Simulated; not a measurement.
# Au2Br6Cs2, r2SCAN: a self-consistent calculation at fixed positions

Program: an electronic-structure code (development build), plane waves with its own PAW datasets. The cell is strained, with displaced atoms. It was generated, and needn't be a real material.

## Input

Lengths are in Å, energies in eV and positions fractional. Keys for the starting density, mixing and convergence are left out.

```yaml
crystal:
  lattice:
    - [0.102742, 7.770727, -0.284678]
    - [7.760934, 0.102742, 0.147085]
    - [3.82466, 4.144173, -5.808369]
  atoms:
    - { symbol: Au, position: [0.035114, 0.03116, 0.967463] }
    - { symbol: Au, position: [0.497873, 0.513659, 0.0144] }
    - { symbol: Br, position: [0.223663, 0.21657, 0.999486] }
    - { symbol: Br, position: [0.214796, 0.789519, 0.998638] }
    - { symbol: Br, position: [0.780597, 0.790249, 0.021017] }
    - { symbol: Br, position: [0.777787, 0.193081, 0.014068] }
    - { symbol: Br, position: [0.708183, 0.712489, 0.593126] }
    - { symbol: Br, position: [0.278499, 0.279316, 0.434632] }
    - { symbol: Cs, position: [0.782885, 0.24524, 0.500826] }
    - { symbol: Cs, position: [0.248531, 0.747105, 0.506293] }
kpoints:
  mp_grid: { grid: [3, 3, 3], shift: [0.5, 0.5, 0.0] }
magnetization:
  spin_polarized: false
scf:
  occupations: { method: fermi_dirac }
  lower_state_search: "off"
hamiltonian:
  pseudopotentials: { kind: paw }
  xc: r2scan
total_charge: 1
basis:
  ecutwfc: 500
```

## Result

- Free energy: -54468.8759 eV per cell, -5446.8876 eV per atom (its zero depends on the PAW datasets)
- Energy extrapolated to zero smearing: -54468.7601 eV per cell
- Valence electrons: 97
- k-points at the start of the run: 14
- Spin: not polarised

Electrons near each atom are the smooth valence density's integral over a sphere (radii in Å: Au 1.40, Br 1.40, Cs 1.40). The spheres may overlap, only waves up to 11 Å⁻¹ are summed, and the values aren't ionic charges.

| Atom | Electrons |
|---|---|
| Au 1 | 18.22 |
| Au 2 | 17.75 |
| Br 3 | 6.22 |
| Br 4 | 6.17 |
| Br 5 | 6.05 |
| Br 6 | 6.18 |
| Br 7 | 6.08 |
| Br 8 | 6.11 |
| Cs 9 | 6.66 |
| Cs 10 | 6.65 |

Long-wave Fourier components of the smooth valence density, as its integral over the cell times exp(-iG·r), in electrons:

| h k l | d, Å | Re | Im |
|---|---|---|---|
| 1 0 1 | 6.651 | 1.22 | 1.03 |
| 0 1 0 | 6.540 | 3.44 | -1.75 |
| 0 1 1 | 6.307 | 2.85 | 3.03 |
| 1 0 0 | 6.211 | 2.70 | -4.08 |
| 0 0 1 | 5.725 | 31.7 | 1.83 |
| 1 1 1 | 5.563 | 31.4 | -3.69 |
| 1 -1 0 | 5.406 | 31.9 | 3.23 |
| 1 -1 1 | 4.094 | 31.4 | 1.88 |
| 1 1 2 | 4.040 | 31.3 | -2.89 |
| 1 1 0 | 3.941 | 28.9 | -6.98 |
| 0 2 1 | 3.877 | 30.3 | -6.01 |
| 2 0 1 | 3.877 | 29.3 | -5.48 |
| 1 -1 -1 | 3.785 | 29.2 | -1.60 |
| 1 0 2 | 3.528 | 9.93 | 3.38 |

This state isn't known to be the ground state.
